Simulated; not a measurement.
# Li2GeTeO6, PBE: a self-consistent calculation at fixed positions

Program: an electronic-structure code (development build), plane waves with its own PAW datasets. The cell is disordered. It was generated, and needn't be a real material.

## Input

Lengths are in Å, energies in eV and positions fractional. Keys for the starting density, mixing and convergence are left out.

```yaml
crystal:
  lattice:
    - [5.124699, -0.814283, 0.350739]
    - [0.0187, 5.786301, -0.002368]
    - [0.276737, -0.361775, 3.922781]
  atoms:
    - { symbol: Li, position: [0.915978, 0.012422, 0.645657] }
    - { symbol: Li, position: [0.743185, 0.546372, 0.528878] }
    - { symbol: Ge, position: [0.104363, 0.770597, 0.074444] }
    - { symbol: Te, position: [0.237027, 0.399296, 0.361947] }
    - { symbol: O, position: [0.67119, 0.722788, 0.067711] }
    - { symbol: O, position: [0.878453, 0.326888, 0.0395] }
    - { symbol: O, position: [0.543676, 0.271956, 0.893582] }
    - { symbol: O, position: [0.585385, 0.175356, 0.323795] }
    - { symbol: O, position: [0.425901, 0.793902, 0.468376] }
    - { symbol: O, position: [0.507615, 0.959827, 0.961987] }
kpoints:
  mp_grid: { grid: [4, 3, 5], shift: [0.0, 0.0, 0.0] }
magnetization:
  spin_polarized: false
scf:
  occupations: { method: fermi_dirac }
  lower_state_search: "off"
hamiltonian:
  pseudopotentials: { kind: paw }
  xc: pbe
basis:
  ecutwfc: 420
```

## Result

- Free energy: -15069.5515 eV per cell, -1506.9552 eV per atom (its zero depends on the PAW datasets)
- Energy extrapolated to zero smearing: -15069.4755 eV per cell
- Valence electrons: 72
- k-points at the start of the run: 31
- Spin: not polarised

Electrons near each atom are the smooth valence density's integral over a sphere (radii in Å: Li 1.40, Ge 1.40, Te 1.40, O 0.95). The spheres may overlap, only waves up to 11 Å⁻¹ are summed, and the values aren't ionic charges.

| Atom | Electrons |
|---|---|
| Li 1 | 2.66 |
| Li 2 | 2.92 |
| Ge 3 | 12.68 |
| Te 4 | 13.92 |
| O 5 | 5.43 |
| O 6 | 5.41 |
| O 7 | 5.38 |
| O 8 | 5.35 |
| O 9 | 5.37 |
| O 10 | 5.34 |

Long-wave Fourier components of the smooth valence density, as its integral over the cell times exp(-iG·r), in electrons:

| h k l | d, Å | Re | Im |
|---|---|---|---|
| 0 1 0 | 5.704 | -4.09 | 1.70 |
| 1 0 0 | 5.090 | -6.17 | -5.94 |
| 1 -1 0 | 4.097 | -10.2 | 0.23 |
| 0 0 1 | 3.895 | 10.0 | -15.8 |
| 1 1 0 | 3.555 | -2.21 | 10.1 |
| 0 1 -1 | 3.327 | 5.09 | 1.36 |
| 1 0 1 | 3.323 | -3.25 | 5.10 |
| 0 1 1 | 3.116 | 6.27 | 13.2 |
| 1 -1 1 | 3.083 | -5.41 | -11.7 |
| 1 0 -1 | 2.905 | 12.2 | 9.05 |
| 0 2 0 | 2.852 | -15.8 | 13.6 |
| 1 1 1 | 2.698 | 9.70 | 4.08 |
| 1 -2 0 | 2.654 | -11.4 | -3.52 |
| 1 -1 -1 | 2.619 | -11.1 | -13.4 |

This state isn't known to be the ground state.
